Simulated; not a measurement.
# Al2O2Cl2, PBE: a self-consistent calculation at fixed positions

Program: an electronic-structure code (development build), plane waves with its own PAW datasets. The cell is a slab in vacuum. It was generated, and needn't be a real material.

## Input

Lengths are in Å, energies in eV and positions fractional. Keys for the starting density, mixing and convergence are left out.

```yaml
crystal:
  lattice:
    - [7.851419, 0.0, 0.0]
    - [0.007064, 3.656863, 0.0]
    - [0.0, 0.0, 19.20807631]
  atoms:
    - { symbol: Al, position: [0.091944, 0.007113, 0.45992819] }
    - { symbol: Al, position: [0.942548, 0.481298, 0.55747781] }
    - { symbol: O, position: [0.913488, 0.02934, 0.5519395] }
    - { symbol: O, position: [0.052788, 0.487602, 0.45808854] }
    - { symbol: Cl, position: [0.318038, 0.985417, 0.53738701] }
    - { symbol: Cl, position: [0.694744, 0.548943, 0.44252219] }
kpoints:
  mp_grid: { grid: [3, 5, 1], shift: [0.0, 0.0, 0.0] }
magnetization:
  spin_polarized: false
scf:
  occupations: { method: fermi_dirac }
hamiltonian:
  pseudopotentials: { kind: paw }
  xc: pbe
efield:
  axis: 3
  dipole_correction: true
basis:
  ecutwfc: 420
```

## Result

- Free energy: -4371.4943 eV per cell, -728.5824 eV per atom (its zero depends on the PAW datasets)
- Energy extrapolated to zero smearing: -4371.4613 eV per cell
- Valence electrons: 32
- k-points at the start of the run: 8
- Spin: not polarised

Electrons near each atom are the smooth valence density's integral over a sphere (radii in Å: Al 1.40, O 0.95, Cl 1.28). The spheres may overlap, only waves up to 11 Å⁻¹ are summed, and the values aren't ionic charges.

| Atom | Electrons |
|---|---|
| Al 1 | 2.57 |
| Al 2 | 2.74 |
| O 3 | 5.72 |
| O 4 | 5.73 |
| Cl 5 | 6.17 |
| Cl 6 | 6.05 |

Long-wave Fourier components of the smooth valence density, as the integral over the cell of the density times exp(-iG·r), in electrons:

| h k l | d, Å | Re | Im |
|---|---|---|---|
| 0 0 1 | 19.208 | -30.1 | -0.23 |
| 0 0 2 | 9.604 | 24.7 | 0.36 |
| 1 0 0 | 7.851 | 9.19 | 1.03 |
| 1 0 1 | 7.268 | -7.04 | -0.10 |
| 1 0 -1 | 7.268 | -10.3 | -1.25 |
| 0 0 3 | 6.403 | -17.2 | -0.36 |
| 1 0 2 | 6.079 | 4.38 | -1.15 |
| 1 0 -2 | 6.079 | 10.1 | 0.64 |
| 1 0 3 | 4.962 | -1.77 | 2.26 |
| 1 0 -3 | 4.962 | -8.67 | 0.65 |
| 0 0 4 | 4.802 | 9.21 | 0.22 |
| 1 0 4 | 4.097 | -0.40 | -2.87 |
| 1 0 -4 | 4.097 | 6.25 | -2.19 |
| 2 0 0 | 3.926 | 0.63 | 1.70 |

This state isn't known to be the ground state.
